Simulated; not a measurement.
# Pt2Si4Bi2Te6, a composed functional: a self-consistent calculation at fixed positions

Program: an electronic-structure code (development build), plane waves with its own PAW datasets. The cell is a stack of two films. It was generated, and needn't be a real material.

## Input

Lengths are in Å, energies in eV and positions fractional. Keys for the starting density, mixing and convergence are left out.

```yaml
crystal:
  lattice:
    - [3.985221, -0.067801, 0.066539]
    - [2.052632, -3.696565, 0.042742]
    - [0.407712, -0.065563, 24.978025]
  atoms:
    - { symbol: Pt, position: [0.533236, 0.256521, 0.101756] }
    - { symbol: Pt, position: [0.174191, 0.943414, 0.031427] }
    - { symbol: Si, position: [0.893276, 0.507565, 0.068622] }
    - { symbol: Bi, position: [0.509685, 0.265304, 0.248768] }
    - { symbol: Te, position: [0.528367, 0.294317, 0.484479] }
    - { symbol: Te, position: [0.931393, 0.643153, 0.322545] }
    - { symbol: Te, position: [0.279455, 0.904393, 0.179942] }
    - { symbol: Bi, position: [0.556549, 0.250767, 0.952686] }
    - { symbol: Te, position: [0.319134, 0.898835, 0.864554] }
    - { symbol: Te, position: [0.211161, 0.929404, 0.622357] }
    - { symbol: Si, position: [0.236119, 0.920933, 0.400575] }
    - { symbol: Si, position: [0.893522, 0.601466, 0.544323] }
    - { symbol: Te, position: [0.546448, 0.257508, 0.729173] }
    - { symbol: Si, position: [0.823101, 0.632221, 0.803428] }
kpoints:
  mp_grid: { grid: [5, 5, 1], shift: [0.0, 0.5, 0.0] }
magnetization:
  spin_polarized: false
scf:
  occupations: { method: fermi_dirac }
  lower_state_search: "off"
hamiltonian:
  pseudopotentials: { kind: paw }
  xc: { exchange: r2scan, correlation: pbe }
basis:
  ecutwfc: 500
```

## Result

- Free energy: -94406.5045 eV per cell, -6743.3218 eV per atom (its zero depends on the PAW datasets)
- Energy extrapolated to zero smearing: -94406.4028 eV per cell
- Valence electrons: 178
- k-points at the start of the run: 13
- Spin: not polarised

Electrons near each atom are the smooth valence density's integral over a sphere (radii in Å: Pt 1.40, Si 1.40, Bi 1.40, Te 1.40). The spheres may overlap, only waves up to 11 Å⁻¹ are summed, and the values aren't ionic charges.

| Atom | Electrons |
|---|---|
| Pt 1 | 17.12 |
| Pt 2 | 17.08 |
| Si 3 | 3.80 |
| Bi 4 | 12.91 |
| Te 5 | 14.06 |
| Te 6 | 14.19 |
| Te 7 | 14.18 |
| Bi 8 | 12.67 |
| Te 9 | 14.26 |
| Te 10 | 13.92 |
| Si 11 | 2.72 |
| Si 12 | 2.91 |
| Te 13 | 13.91 |
| Si 14 | 3.14 |

Long-wave Fourier components of the smooth valence density, as its integral over the cell times exp(-iG·r), in electrons:

| h k l | d, Å | Re | Im |
|---|---|---|---|
| 0 0 1 | 24.968 | 25.0 | -15.2 |
| 0 0 2 | 12.484 | 1.97 | -15.4 |
| 0 0 3 | 8.322 | 2.65 | 1.04 |
| 0 0 4 | 6.242 | 5.84 | -6.79 |
| 0 0 5 | 4.994 | -16.4 | -11.3 |
| 0 0 6 | 4.161 | 5.41 | 1.49 |
| 0 1 0 | 3.661 | 25.2 | -19.7 |
| 0 1 1 | 3.625 | 18.6 | 4.16 |
| 0 1 -1 | 3.620 | 17.4 | -12.9 |
| 0 0 7 | 3.567 | -4.64 | -25.8 |
| 1 1 0 | 3.548 | 25.6 | 14.7 |
| 1 1 1 | 3.528 | 22.6 | -0.15 |
| 0 1 2 | 3.517 | -4.50 | -22.4 |
| 0 1 -2 | 3.509 | 16.4 | 7.79 |

This state isn't known to be the ground state.
